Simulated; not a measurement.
# H2O6B2C, a composed functional: a self-consistent calculation at fixed positions

Program: an electronic-structure code (development build), plane waves with its own PAW datasets. The cell is a crystal's, with a point defect. It was generated, and needn't be a real material.

## Input

Lengths are in Å, energies in eV and positions fractional. Keys for the starting density, mixing and convergence are left out.

```yaml
crystal:
  lattice:
    - [2.207459, 3.732303, 0.056568]
    - [-2.137041, 3.691647, 0.029961]
    - [-2.132117, 1.270312, 4.649612]
  atoms:
    - { symbol: H, position: [0.989852, 0.018158, 0.981216] }
    - { symbol: H, position: [0.495763, 0.004585, 0.50735] }
    - { symbol: O, position: [0.955837, 0.800676, 0.751273] }
    - { symbol: O, position: [0.230722, 0.236385, 0.742668] }
    - { symbol: O, position: [0.526667, 0.534132, 0.747579] }
    - { symbol: O, position: [0.029919, 0.231558, 0.23532] }
    - { symbol: O, position: [0.740009, 0.761007, 0.261715] }
    - { symbol: O, position: [0.443521, 0.511687, 0.25037] }
    - { symbol: B, position: [0.232475, 0.495653, 0.741675] }
    - { symbol: B, position: [0.756764, 0.507462, 0.244839] }
    - { symbol: C, position: [0.909594, 0.949282, 0.425974] }
kpoints:
  mp_grid: { grid: [5, 6, 4], shift: [0.0, 0.0, 0.0] }
magnetization:
  spin_polarized: false
scf:
  occupations: { method: fermi_dirac }
  lower_state_search: "off"
hamiltonian:
  pseudopotentials: { kind: paw }
  xc: { exchange: { b88: 0.11, rpbe: 0.89 }, correlation: pbe }
total_charge: -2
basis:
  ecutwfc: 420
```

## Result

- Free energy: -3978.4064 eV per cell, -361.6733 eV per atom (its zero depends on the PAW datasets)
- Energy extrapolated to zero smearing: -3978.3546 eV per cell
- Valence electrons: 50
- k-points at the start of the run: 62
- Spin: not polarised

Electrons near each atom are the smooth valence density's integral over a sphere (radii in Å: H 0.66, O 0.95, B 1.15, C 1.06). The spheres may overlap, only waves up to 11 Å⁻¹ are summed, and the values aren't ionic charges.

| Atom | Electrons |
|---|---|
| H 1 | 0.44 |
| H 2 | 0.45 |
| O 3 | 6.05 |
| O 4 | 6.21 |
| O 5 | 5.89 |
| O 6 | 6.14 |
| O 7 | 6.25 |
| O 8 | 5.89 |
| B 9 | 7.67 |
| B 10 | 8.15 |
| C 11 | 4.15 |

Long-wave Fourier components of the smooth valence density, as its integral over the cell times exp(-iG·r), in electrons:

| h k l | d, Å | Re | Im |
|---|---|---|---|
| 0 0 1 | 4.647 | -2.96 | -1.01 |
| 1 0 0 | 3.668 | 2.54 | 0.90 |
| 0 1 1 | 3.594 | -1.62 | -1.21 |
| 1 1 0 | 3.566 | 0.62 | 0.47 |
| 1 1 1 | 3.307 | -6.89 | -2.40 |
| 1 0 -1 | 3.292 | -8.41 | -0.94 |
| 0 1 0 | 3.279 | -6.21 | 1.85 |
| 1 0 1 | 2.591 | 6.67 | -0.92 |
| 0 1 2 | 2.545 | 7.22 | 0.95 |
| 1 1 -1 | 2.512 | 6.04 | -1.58 |
| 0 0 2 | 2.324 | -22.1 | 0.67 |
| 1 1 2 | 2.254 | -0.33 | 2.41 |
| 0 1 -1 | 2.229 | -1.12 | -1.25 |
| 1 0 -2 | 2.221 | 1.95 | 0.26 |

This state isn't known to be the ground state.
